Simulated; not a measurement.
# Lu2Si2Au2, r2SCAN0: a self-consistent calculation at fixed positions

Program: an electronic-structure code (development build), plane waves with its own PAW datasets. The cell is strained, with displaced atoms. It was generated, and needn't be a real material.

## Input

Lengths are in Å, energies in eV and positions fractional. Keys for the starting density, mixing and convergence are left out.

```yaml
crystal:
  lattice:
    - [2.154995, 3.704184, -0.03573]
    - [-2.155437, 3.704439, -0.031666]
    - [-0.006812, -0.065211, 7.201512]
  atoms:
    - { symbol: Lu, position: [0.979054, 0.998666, 0.000666] }
    - { symbol: Lu, position: [0.995011, 0.997923, 0.501306] }
    - { symbol: Si, position: [0.331965, 0.350645, 0.301137] }
    - { symbol: Si, position: [0.331412, 0.331853, 0.698116] }
    - { symbol: Au, position: [0.673972, 0.6716, 0.214801] }
    - { symbol: Au, position: [0.674963, 0.661456, 0.786057] }
kpoints:
  mp_grid: { grid: [3, 3, 2], shift: [0, 0, 0] }
magnetization:
  spin_polarized: false
scf:
  occupations: { method: fermi_dirac }
hamiltonian:
  pseudopotentials: { kind: paw }
  xc: r2scan0
basis:
  ecutwfc: 500
```

## Result

The hybrid ran on the mesh above. Its free energy and density were then corrected to a 5×5×3 mesh, by adding the change that an r2SCAN run showed between the two meshes.

- Free energy: -57081.9456 eV per cell, -9513.6576 eV per atom (its zero depends on the PAW datasets)
- Valence electrons: 96
- k-points at the start of the run: 10
- Spin: not polarised

Electrons near each atom are the smooth valence density's integral over a sphere (radii in Å: Lu 1.40, Si 1.40, Au 1.40). The spheres may overlap, only waves up to 11 Å⁻¹ are summed, and the values aren't ionic charges.

| Atom | Electrons |
|---|---|
| Lu 1 | 22.83 |
| Lu 2 | 22.91 |
| Si 3 | 3.47 |
| Si 4 | 3.47 |
| Au 5 | 18.14 |
| Au 6 | 18.14 |

Long-wave Fourier components of the smooth valence density, as the integral over the cell of the density times exp(-iG·r), in electrons:

| h k l | d, Å | Re | Im |
|---|---|---|---|
| 0 0 1 | 7.201 | 5.65 | 0.07 |
| 0 1 0 | 3.726 | 22.6 | 21.4 |
| 1 0 0 | 3.725 | 23.8 | 24.6 |
| 1 1 0 | 3.704 | 21.5 | -16.5 |
| 0 0 2 | 3.600 | 10.9 | -0.35 |
| 1 0 -1 | 3.323 | -2.28 | 7.53 |
| 0 1 -1 | 3.319 | -2.86 | 6.08 |
| 1 1 -1 | 3.318 | -3.29 | -4.41 |
| 0 1 1 | 3.299 | -1.85 | 5.10 |
| 1 0 1 | 3.294 | -2.30 | 7.78 |
| 1 1 1 | 3.270 | -2.34 | -3.27 |
| 1 1 -2 | 2.605 | 41.3 | 17.5 |
| 1 0 -2 | 2.603 | 40.1 | -12.4 |
| 0 1 -2 | 2.599 | 40.9 | -13.9 |

This state isn't known to be the ground state.
